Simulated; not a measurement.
# OsHo6Ir2, PBE: a self-consistent calculation at fixed positions

Program: an electronic-structure code (development build), plane waves with its own PAW datasets. The cell is a known structure type with other elements put in, at an estimated volume. It was generated, and needn't be a real material.

## Input

Lengths are in Å, energies in eV and positions fractional. Keys for the starting density, mixing and convergence are left out.

```yaml
crystal:
  lattice:
    - [7.836836, 0.0, 0.0]
    - [-3.918418, 6.786902, 0.0]
    - [0.0, 0.0, 3.969467]
  atoms:
    - { symbol: Os, position: [0.0, 0.0, 0.5] }
    - { symbol: Ho, position: [0.235, 0.0, 0.0] }
    - { symbol: Ho, position: [0.765, 0.765, 0.0] }
    - { symbol: Ho, position: [0.0, 0.235, 0.0] }
    - { symbol: Ho, position: [0.601, 0.0, 0.5] }
    - { symbol: Ho, position: [0.399, 0.399, 0.5] }
    - { symbol: Ho, position: [0.0, 0.601, 0.5] }
    - { symbol: Ir, position: [0.3333, 0.6667, 0.0] }
    - { symbol: Ir, position: [0.6667, 0.3333, 0.0] }
kpoints:
  mp_grid: { grid: [3, 3, 5], shift: [0.0, 0.0, 0.5] }
magnetization:
  spin_polarized: false
scf:
  occupations: { method: gaussian, width: 0.1981 }
  lower_state_search: "off"
hamiltonian:
  pseudopotentials: { kind: paw }
  xc: pbe
basis:
  ecutwfc: 420
```

## Result

- Free energy: -103159.4284 eV per cell, -11462.1587 eV per atom (its zero depends on the PAW datasets)
- Energy extrapolated to zero smearing: -103158.0225 eV per cell
- Valence electrons: 176
- k-points at the start of the run: 12
- Spin: not polarised

Electrons near each atom are the smooth valence density's integral over a sphere (radii in Å: Os 1.40, Ho 1.40, Ir 1.40). The spheres may overlap, only waves up to 11 Å⁻¹ are summed, and the values aren't ionic charges.

| Atom | Electrons |
|---|---|
| Os 1 | 15.14 |
| Ho 2 | 19.22 |
| Ho 3 | 19.22 |
| Ho 4 | 19.22 |
| Ho 5 | 18.96 |
| Ho 6 | 18.96 |
| Ho 7 | 18.96 |
| Ir 8 | 15.84 |
| Ir 9 | 15.84 |

Long-wave Fourier components of the smooth valence density, as its integral over the cell times exp(-iG·r), in electrons:

| h k l | d, Å | Re | Im |
|---|---|---|---|
| 1 0 0 | 6.787 | 9.97 | 0.00 |
| 0 1 0 | 6.787 | 9.97 | 0.00 |
| 1 -1 0 | 6.787 | 9.95 | 0.00 |
| 0 0 1 | 3.970 | 13.5 | 0.00 |
| 1 1 0 | 3.918 | 2.96 | 5.34 |
| 2 -1 0 | 3.918 | 2.96 | -5.34 |
| 1 -2 0 | 3.918 | 2.96 | 5.34 |
| 1 0 1 | 3.426 | 4.98 | 0.00 |
| 1 0 -1 | 3.426 | 4.98 | 0.00 |
| 0 1 1 | 3.426 | 4.98 | 0.00 |
| 0 1 -1 | 3.426 | 4.98 | 0.00 |
| 1 -1 1 | 3.426 | 4.96 | 0.00 |
| 1 -1 -1 | 3.426 | 4.96 | 0.00 |
| 2 0 0 | 3.393 | 8.30 | 0.00 |

This state isn't known to be the ground state.
